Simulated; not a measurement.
# InSe, r2SCAN: a self-consistent calculation at fixed positions

Program: an electronic-structure code (development build), plane waves with its own PAW datasets. The cell is a known structure type with other elements put in, at an estimated volume, with no exact symmetry. It was generated, and needn't be a real material.

## Input

Lengths are in Å, energies in eV and positions fractional. Keys for the starting density, mixing and convergence are left out.

```yaml
crystal:
  lattice:
    - [-0.00683692, 3.08043395, 3.04541354]
    - [3.05583344, 0.00033921, 3.03823742]
    - [3.05509917, 3.07252356, 0.00107347]
  atoms:
    - { symbol: In, position: [0.983656, 0.012986, 0.983208] }
    - { symbol: Se, position: [0.495087, 0.523345, 0.485969] }
kpoints:
  mp_grid: { grid: [5, 5, 5], shift: [0.5, 0.0, 0.5] }
magnetization:
  spin_polarized: false
scf:
  occupations: { method: fermi_dirac }
  lower_state_search: "off"
hamiltonian:
  pseudopotentials: { kind: paw }
  xc: r2scan
basis:
  ecutwfc: 500
```

## Result

- Free energy: -11090.9359 eV per cell, -5545.4679 eV per atom (its zero depends on the PAW datasets)
- Energy extrapolated to zero smearing: -11090.9223 eV per cell
- Valence electrons: 29
- k-points at the start of the run: 63
- Spin: not polarised

Electrons near each atom are the smooth valence density's integral over a sphere (radii in Å: In 1.40, Se 1.40). The spheres may overlap, only waves up to 11 Å⁻¹ are summed, and the values aren't ionic charges.

| Atom | Electrons |
|---|---|
| In 1 | 11.18 |
| Se 2 | 14.88 |

Long-wave Fourier components of the smooth valence density, as its integral over the cell times exp(-iG·r), in electrons:

| h k l | d, Å | Re | Im |
|---|---|---|---|
| 1 0 0 | 3.540 | -3.51 | 0.50 |
| 1 1 1 | 3.530 | -3.53 | 1.40 |
| 0 1 0 | 3.529 | -3.37 | 1.06 |
| 0 0 1 | 3.528 | -3.47 | -0.16 |
| 1 0 1 | 3.076 | 18.5 | 2.90 |
| 0 1 1 | 3.059 | 18.6 | -0.47 |
| 1 1 0 | 3.041 | 18.5 | -1.12 |
| 1 -1 0 | 2.172 | 13.5 | 2.46 |
| 1 1 2 | 2.166 | 13.5 | 1.74 |
| 2 1 1 | 2.166 | 13.5 | 1.24 |
| 0 1 -1 | 2.160 | 13.3 | -2.93 |
| 1 0 -1 | 2.159 | 13.6 | -0.49 |
| 1 2 1 | 2.155 | 13.5 | -1.20 |
| 2 0 1 | 1.855 | -2.99 | 0.24 |

This state isn't known to be the ground state.
